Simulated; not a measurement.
# NNiLi, a composed functional: a self-consistent calculation at fixed positions

Program: an electronic-structure code (development build), plane waves with its own PAW datasets. The cell is a crystal's, with a point defect. It was generated, and needn't be a real material.

## Input

Lengths are in Å, energies in eV and positions fractional. Keys for the starting density, mixing and convergence are left out.

```yaml
crystal:
  lattice:
    - [1.901481, 3.189005, -0.06555]
    - [-1.891514, 3.18325, -0.02453]
    - [-0.038641, -0.048991, 3.612027]
  atoms:
    - { symbol: "N", position: [0.742157, 0.599705, 0.007767] }
    - { symbol: Ni, position: [0.6617, 0.65818, 0.519028] }
    - { symbol: Li, position: [0.001111, 0.048579, 0.506073] }
kpoints:
  mp_grid: { grid: [6, 6, 5], shift: [0.0, 0.0, 0.0] }
magnetization:
  spin_polarized: false
scf:
  occupations: { method: tetrahedron }
  lower_state_search: "off"
hamiltonian:
  pseudopotentials: { kind: paw }
  xc: { exchange: r2scan, correlation: pbe }
basis:
  ecutwfc: 500
```

## Result

- Free energy: -6432.3101 eV per cell, -2144.1034 eV per atom (its zero depends on the PAW datasets)
- Valence electrons: 26
- k-points at the start of the run: 92
- Spin: not polarised

Electrons near each atom are the smooth valence density's integral over a sphere (radii in Å: N 1.02, Ni 1.38, Li 1.40). The spheres may overlap, only waves up to 11 Å⁻¹ are summed, and the values aren't ionic charges.

| Atom | Electrons |
|---|---|
| N 1 | 4.70 |
| Ni 2 | 18.21 |
| Li 3 | 3.21 |

Long-wave Fourier components of the smooth valence density, as its integral over the cell times exp(-iG·r), in electrons:

| h k l | d, Å | Re | Im |
|---|---|---|---|
| 0 0 1 | 3.610 | -12.7 | 1.65 |
| 1 0 0 | 3.262 | -5.72 | 15.5 |
| 0 1 0 | 3.255 | -8.78 | 13.3 |
| 1 1 0 | 3.185 | -6.06 | -16.1 |
| 1 0 -1 | 2.461 | 5.65 | -6.91 |
| 0 1 1 | 2.423 | 1.73 | -8.63 |
| 1 1 -1 | 2.422 | 0.85 | 9.63 |
| 0 1 -1 | 2.412 | 3.96 | -7.36 |
| 1 0 1 | 2.382 | 3.35 | -8.20 |
| 1 1 1 | 2.356 | 3.26 | 8.56 |
| 1 -1 0 | 1.896 | 12.4 | -1.21 |
| 2 1 0 | 1.855 | 12.6 | -0.20 |
| 1 2 0 | 1.851 | 12.4 | 1.14 |
| 0 0 2 | 1.805 | 12.3 | -2.55 |

This state isn't known to be the ground state.
